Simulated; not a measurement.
# Al2Fe2, revPBE: a self-consistent calculation at fixed positions

Program: an electronic-structure code (development build), plane waves with its own PAW datasets. The cell is a crystal's, with a point defect. It was generated, and needn't be a real material.

## Input

Lengths are in Å, energies in eV and positions fractional. Keys for the starting density, mixing and convergence are left out.

```yaml
crystal:
  lattice:
    - [2.873065, 0.08256, -2.850411]
    - [-0.009089, 2.829013, -0.09165]
    - [2.947326, -0.100739, 2.924672]
  atoms:
    - { symbol: Al, position: [0.975194, 0.517727, 0.513889] }
    - { symbol: Fe, position: [0.50996, 0.528871, 0.930939] }
    - { symbol: Fe, position: [0.96709, 0.031143, 0.018163] }
    - { symbol: Al, position: [0.513394, 0.931992, 0.42777] }
kpoints:
  mp_grid: { grid: [5, 6, 4], shift: [0.5, 0.5, 0.5] }
magnetization:
  spin_polarized: false
scf:
  occupations: { method: fermi_dirac }
  lower_state_search: "off"
hamiltonian:
  pseudopotentials: { kind: paw }
  xc: revpbe
basis:
  ecutwfc: 420
```

## Result

- Free energy: -10046.1844 eV per cell, -2511.5461 eV per atom (its zero depends on the PAW datasets)
- Energy extrapolated to zero smearing: -10046.0936 eV per cell
- Valence electrons: 38
- k-points at the start of the run: 60
- Spin: not polarised

Electrons near each atom are the smooth valence density's integral over a sphere (radii in Å: Al 1.40, Fe 1.40). The spheres may overlap, only waves up to 11 Å⁻¹ are summed, and the values aren't ionic charges.

| Atom | Electrons |
|---|---|
| Al 1 | 2.78 |
| Fe 2 | 16.13 |
| Fe 3 | 16.10 |
| Al 4 | 2.82 |

Long-wave Fourier components of the smooth valence density, as its integral over the cell times exp(-iG·r), in electrons:

| h k l | d, Å | Re | Im |
|---|---|---|---|
| 0 0 1 | 4.148 | 22.8 | 3.61 |
| 1 0 0 | 4.044 | -0.27 | 3.88 |
| 1 0 1 | 2.909 | 0.70 | -2.97 |
| 1 0 -1 | 2.882 | 0.72 | 8.57 |
| 0 1 0 | 2.825 | -0.07 | 0.12 |
| 0 1 -1 | 2.391 | 1.79 | 4.91 |
| 1 1 0 | 2.362 | 19.0 | -2.31 |
| 0 1 1 | 2.283 | -0.14 | -5.31 |
| 1 -1 0 | 2.272 | 18.0 | 4.84 |
| 1 1 -1 | 2.085 | 15.2 | -4.36 |
| 0 0 2 | 2.074 | 13.7 | 4.52 |
| 1 -1 1 | 2.032 | 15.1 | 6.85 |
| 2 0 0 | 2.022 | 15.8 | 2.32 |
| 1 1 1 | 2.022 | 16.5 | 0.65 |

This state isn't known to be the ground state.
